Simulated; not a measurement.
# Ir2Hf4, a composed functional: a self-consistent calculation at fixed positions

Program: an electronic-structure code (development build), plane waves with its own PAW datasets. The cell is a known structure type with other elements put in, at an estimated volume. It was generated, and needn't be a real material.

## Input

Lengths are in Å, energies in eV and positions fractional. Keys for the starting density, mixing and convergence are left out.

```yaml
crystal:
  lattice:
    - [5.441218, 0.0, 0.0]
    - [0.0, 5.441218, 0.0]
    - [0.0, 0.0, 3.804862]
  atoms:
    - { symbol: Ir, position: [0.0, 0.0, 0.0] }
    - { symbol: Ir, position: [0.5, 0.5, 0.5] }
    - { symbol: Hf, position: [0.311, 0.311, 0.0] }
    - { symbol: Hf, position: [0.189, 0.811, 0.5] }
    - { symbol: Hf, position: [0.689, 0.689, 0.0] }
    - { symbol: Hf, position: [0.811, 0.189, 0.5] }
kpoints:
  mp_grid: { grid: [2, 2, 3], shift: [0, 0, 0] }
magnetization:
  spin_polarized: false
scf:
  occupations: { method: fermi_dirac }
hamiltonian:
  pseudopotentials: { kind: paw }
  xc: { exchange: pbe, correlation: pbe, exx: { coeff: 0.289 } }
basis:
  ecutwfc: 420
```

## Result

The hybrid ran on the mesh above. Its free energy and density were then corrected to a 4×4×5 mesh, by adding the change that a PBE run showed between the two meshes.

- Free energy: -86740.7309 eV per cell, -14456.7885 eV per atom (its zero depends on the PAW datasets)
- Valence electrons: 138
- k-points at the start of the run: 6
- Spin: not polarised

Electrons near each atom are the smooth valence density's integral over a sphere (radii in Å: Ir 1.40, Hf 1.40). The spheres may overlap, only waves up to 11 Å⁻¹ are summed, and the values aren't ionic charges.

| Atom | Electrons |
|---|---|
| Ir 1 | 17.18 |
| Ir 2 | 17.18 |
| Hf 3 | 24.53 |
| Hf 4 | 24.53 |
| Hf 5 | 24.53 |
| Hf 6 | 24.53 |

Long-wave Fourier components of the smooth valence density, as its integral over the cell times exp(-iG·r), in electrons:

| h k l | d, Å | Re | Im |
|---|---|---|---|
| 1 1 0 | 3.848 | 35.8 | 0.00 |
| 1 -1 0 | 3.848 | 35.8 | 0.00 |
| 0 1 1 | 3.118 | -5.90 | 0.00 |
| 0 1 -1 | 3.118 | -5.90 | 0.00 |
| 1 0 1 | 3.118 | -5.90 | 0.00 |
| 1 0 -1 | 3.118 | -5.90 | 0.00 |
| 0 2 0 | 2.721 | -28.7 | 0.00 |
| 2 0 0 | 2.721 | -28.7 | 0.00 |
| 1 1 1 | 2.705 | -55.5 | 0.00 |
| 1 1 -1 | 2.705 | -55.5 | 0.00 |
| 1 -1 1 | 2.705 | 55.5 | 0.00 |
| 1 -1 -1 | 2.705 | 55.5 | 0.00 |
| 1 2 0 | 2.433 | 37.9 | 0.00 |
| 1 -2 0 | 2.433 | -37.9 | 0.00 |

This state isn't known to be the ground state.
